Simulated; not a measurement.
# Ba3O6Zn3, a composed functional: a self-consistent calculation at fixed positions

Program: an electronic-structure code (development build), plane waves with its own PAW datasets. The cell is strained, with displaced atoms. It was generated, and needn't be a real material.

## Input

Lengths are in Å, energies in eV and positions fractional. Keys for the starting density, mixing and convergence are left out.

```yaml
crystal:
  lattice:
    - [5.821412, -0.068806, -0.107596]
    - [-2.970294, 5.141843, 0.04904]
    - [-0.123098, -0.006286, 6.670753]
  atoms:
    - { symbol: Ba, position: [0.34099, 0.995969, 0.326432] }
    - { symbol: Ba, position: [0.99862, 0.353387, 0.67085] }
    - { symbol: Ba, position: [0.639699, 0.646885, 0.992929] }
    - { symbol: O, position: [0.697233, 0.121976, 0.042473] }
    - { symbol: O, position: [0.873989, 0.564314, 0.375055] }
    - { symbol: O, position: [0.423024, 0.314612, 0.709026] }
    - { symbol: O, position: [0.126176, 0.709586, 0.962981] }
    - { symbol: O, position: [0.577686, 0.877582, 0.628497] }
    - { symbol: O, position: [0.303916, 0.409775, 0.290558] }
    - { symbol: Zn, position: [0.428116, 0.010682, 0.831038] }
    - { symbol: Zn, position: [0.004681, 0.425413, 0.171331] }
    - { symbol: Zn, position: [0.588357, 0.585338, 0.499095] }
kpoints:
  mp_grid: { grid: [4, 4, 3], shift: [0.5, 0.5, 0.5] }
magnetization:
  spin_polarized: false
scf:
  occupations: { method: fermi_dirac, width: 0.058 }
  lower_state_search: "off"
hamiltonian:
  pseudopotentials: { kind: paw }
  xc: { exchange: r2scan, correlation: pbe }
basis:
  ecutwfc: 500
```

## Result

- Free energy: -31290.0867 eV per cell, -2607.5072 eV per atom (its zero depends on the PAW datasets)
- Energy extrapolated to zero smearing: -31290.0867 eV per cell
- Valence electrons: 102
- k-points at the start of the run: 24
- Spin: not polarised

Electrons near each atom are the smooth valence density's integral over a sphere (radii in Å: Ba 1.40, O 0.95, Zn 1.40). The spheres may overlap, only waves up to 11 Å⁻¹ are summed, and the values aren't ionic charges.

| Atom | Electrons |
|---|---|
| Ba 1 | 7.41 |
| Ba 2 | 7.42 |
| Ba 3 | 7.43 |
| O 4 | 5.73 |
| O 5 | 5.73 |
| O 6 | 5.73 |
| O 7 | 5.71 |
| O 8 | 5.71 |
| O 9 | 5.73 |
| Zn 10 | 11.92 |
| Zn 11 | 11.95 |
| Zn 12 | 11.91 |

Long-wave Fourier components of the smooth valence density, as the integral over the cell of the density times exp(-iG·r), in electrons:

| h k l | d, Å | Re | Im |
|---|---|---|---|
| 0 0 1 | 6.667 | 0.25 | 0.03 |
| 1 -1 0 | 5.107 | -13.8 | -0.53 |
| 0 1 0 | 5.106 | -14.7 | -0.43 |
| 1 0 0 | 5.004 | -14.7 | 0.25 |
| 1 -1 -1 | 4.117 | -19.0 | -0.37 |
| 1 0 -1 | 4.067 | 8.30 | 14.1 |
| 0 1 -1 | 4.059 | 10.5 | -17.1 |
| 0 1 1 | 4.049 | 8.66 | 13.8 |
| 1 -1 1 | 3.994 | -16.9 | 0.51 |
| 1 0 1 | 3.940 | 8.03 | -18.9 |
| 0 0 2 | 3.334 | -1.32 | 0.21 |
| 1 -2 0 | 2.969 | -21.3 | -8.68 |
| 2 -1 0 | 2.909 | -21.9 | 8.20 |
| 1 1 0 | 2.908 | -21.4 | -8.59 |

This state isn't known to be the ground state.
